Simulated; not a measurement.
# NaCrSe2, a composed functional: a self-consistent calculation at fixed positions

Program: an electronic-structure code (development build), plane waves with its own PAW datasets. The cell is a known structure type with other elements put in, at an estimated volume. It was generated, and needn't be a real material.

## Input

Lengths are in Å, energies in eV and positions fractional. Keys for the starting density, mixing and convergence are left out.

```yaml
crystal:
  lattice:
    - [3.655157, 0.0, 0.0]
    - [-1.827579, 3.165466, 0.0]
    - [-1.827579, 1.055155, 6.634808]
  atoms:
    - { symbol: Na, position: [0.5, 0.5, 0.5], spin: 0.0 }
    - { symbol: Cr, position: [0.0, 0.0, 0.0], spin: 3.0 }
    - { symbol: Se, position: [0.2667, 0.7333, 0.8001], spin: 0.0 }
    - { symbol: Se, position: [0.7333, 0.2667, 0.1999], spin: 0.0 }
kpoints:
  mp_grid: { grid: [4, 4, 2], shift: [0, 0, 0] }
magnetization:
  spin_polarized: true
scf:
  occupations: { method: methfessel_paxton, width: 0.0188 }
hamiltonian:
  pseudopotentials: { kind: paw }
  xc:
    exchange: pbe
    correlation: pbe
    exx: { coeff: 0.221, omega: 0.101 }
basis:
  ecutwfc: 420
```

## Result

The hybrid ran on the mesh above. Its free energy and density were then corrected to a 6×6×3 mesh, by adding the change that a PBE run showed between the two meshes.

- Free energy: -15808.1322 eV per cell, -3952.0331 eV per atom (its zero depends on the PAW datasets)
- Valence electrons: 55
- k-points at the start of the run: 14
- Spin: collinear
- Total spin moment of the cell: about 3.0 μB

Electrons near each atom are the smooth valence density's integral over a sphere (radii in Å: Na 1.40, Cr 1.40, Se 1.40). The spheres may overlap, only waves up to 11 Å⁻¹ are summed, and the values aren't ionic charges. The spin moments are the program's own, from other spheres that don't overlap.

| Atom | Electrons | Spin moment, μB |
|---|---|---|
| Na 1 | 8.30 | -0.01 |
| Cr 2 | 13.39 | 2.92 |
| Se 3 | 15.24 | -0.09 |
| Se 4 | 15.24 | -0.09 |

Long-wave Fourier components of the smooth valence density, as its integral over the cell times exp(-iG·r), in electrons:

| h k l | d, Å | Re | Im |
|---|---|---|---|
| 0 0 1 | 6.635 | 13.5 | 0.00 |
| 0 0 2 | 3.317 | -2.00 | 0.00 |
| 1 0 0 | 3.126 | 0.49 | 0.00 |
| 1 -1 -1 | 3.126 | 0.49 | 0.00 |
| 0 1 0 | 3.126 | 0.49 | 0.00 |
| 1 0 -1 | 3.017 | -5.46 | 0.00 |
| 0 1 1 | 3.017 | -5.46 | 0.00 |
| 1 -1 0 | 3.017 | -5.45 | 0.00 |
| 0 1 -1 | 2.671 | 33.3 | 0.00 |
| 1 0 1 | 2.671 | 33.3 | 0.00 |
| 1 -1 -2 | 2.671 | 33.3 | 0.00 |
| 0 1 2 | 2.478 | -7.47 | 0.00 |
| 1 0 -2 | 2.478 | -7.47 | 0.00 |
| 1 -1 1 | 2.478 | -7.47 | 0.00 |

This state isn't known to be the ground state.
